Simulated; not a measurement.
# Re2HgSe4, PBE with spin-orbit coupling: a self-consistent calculation at fixed positions

Program: an electronic-structure code (development build), plane waves with its own PAW datasets. The cell is a known structure type with other elements put in, then strained and with its atoms displaced. It was generated, and needn't be a real material.

## Input

Lengths are in Å, energies in eV and positions fractional. Keys for the starting density, mixing and convergence are left out.

```yaml
crystal:
  lattice:
    - [-0.133894, 6.032903, -0.287259]
    - [6.011736, -0.133894, -0.000142]
    - [2.939054, 3.219754, -5.403572]
  atoms:
    - { symbol: Re, position: [0.725753, 0.262659, 0.502347], spin: 2, spin_axis: [0.42332, 0.46375, -0.77829] }
    - { symbol: Hg, position: [0.980874, 0.985723, 0.985063] }
    - { symbol: Se, position: [0.418833, 0.396834, 0.696872] }
    - { symbol: Se, position: [0.564365, 0.12771, 0.262345] }
    - { symbol: Se, position: [0.83238, 0.852421, 0.735267] }
    - { symbol: Se, position: [0.132344, 0.583707, 0.306125] }
    - { symbol: Re, position: [0.500285, 0.48094, 0.029658], spin: 2, spin_axis: [0.42332, 0.46375, -0.77829] }
kpoints:
  mp_grid: { grid: [4, 4, 4], shift: [0.5, 0.0, 0.0] }
magnetization:
  noncollinear: true
  spin_orbit: true
scf:
  occupations: { method: fermi_dirac }
hamiltonian:
  pseudopotentials: { kind: paw_fr }
  xc: pbe
basis:
  ecutwfc: 420
```

## Result

- Free energy: -57517.1877 eV per cell, -8216.7411 eV per atom (its zero depends on the PAW datasets)
- Energy extrapolated to zero smearing: -57517.1007 eV per cell
- Valence electrons: 114
- k-points at the start of the run: 64
- Spin: spinor wavefunctions, with every site's spin moment under 0.01 μB

Electrons near each atom are the smooth valence density's integral over a sphere (radii in Å: Re 1.40, Hg 1.40, Se 1.40). The spheres may overlap, only waves up to 11 Å⁻¹ are summed, and the values aren't ionic charges.

| Atom | Electrons |
|---|---|
| Re 1 | 13.79 |
| Hg 2 | 18.57 |
| Se 3 | 15.40 |
| Se 4 | 15.21 |
| Se 5 | 15.27 |
| Se 6 | 15.15 |
| Re 7 | 13.80 |

Long-wave Fourier components of the smooth valence density, as its integral over the cell times exp(-iG·r), in electrons:

| h k l | d, Å | Re | Im |
|---|---|---|---|
| 1 0 1 | 5.448 | -2.46 | -2.59 |
| 0 0 1 | 5.241 | 4.93 | -0.43 |
| 0 1 1 | 5.220 | 5.42 | 15.5 |
| 0 1 0 | 5.205 | -1.26 | -12.2 |
| 1 0 0 | 5.002 | -5.67 | 14.2 |
| 1 -1 0 | 4.345 | 17.3 | -4.76 |
| 1 1 1 | 4.156 | 15.6 | -0.09 |
| 1 -1 1 | 3.465 | 30.5 | 44.5 |
| 1 1 2 | 3.374 | 37.0 | -39.3 |
| 1 -1 -1 | 3.237 | 31.6 | -40.9 |
| 1 0 2 | 3.159 | 13.1 | 20.7 |
| 1 1 0 | 3.150 | 23.5 | 46.2 |
| 0 1 2 | 3.025 | -1.61 | -3.28 |
| 0 1 -1 | 3.016 | 15.2 | 6.14 |

This state isn't known to be the ground state.
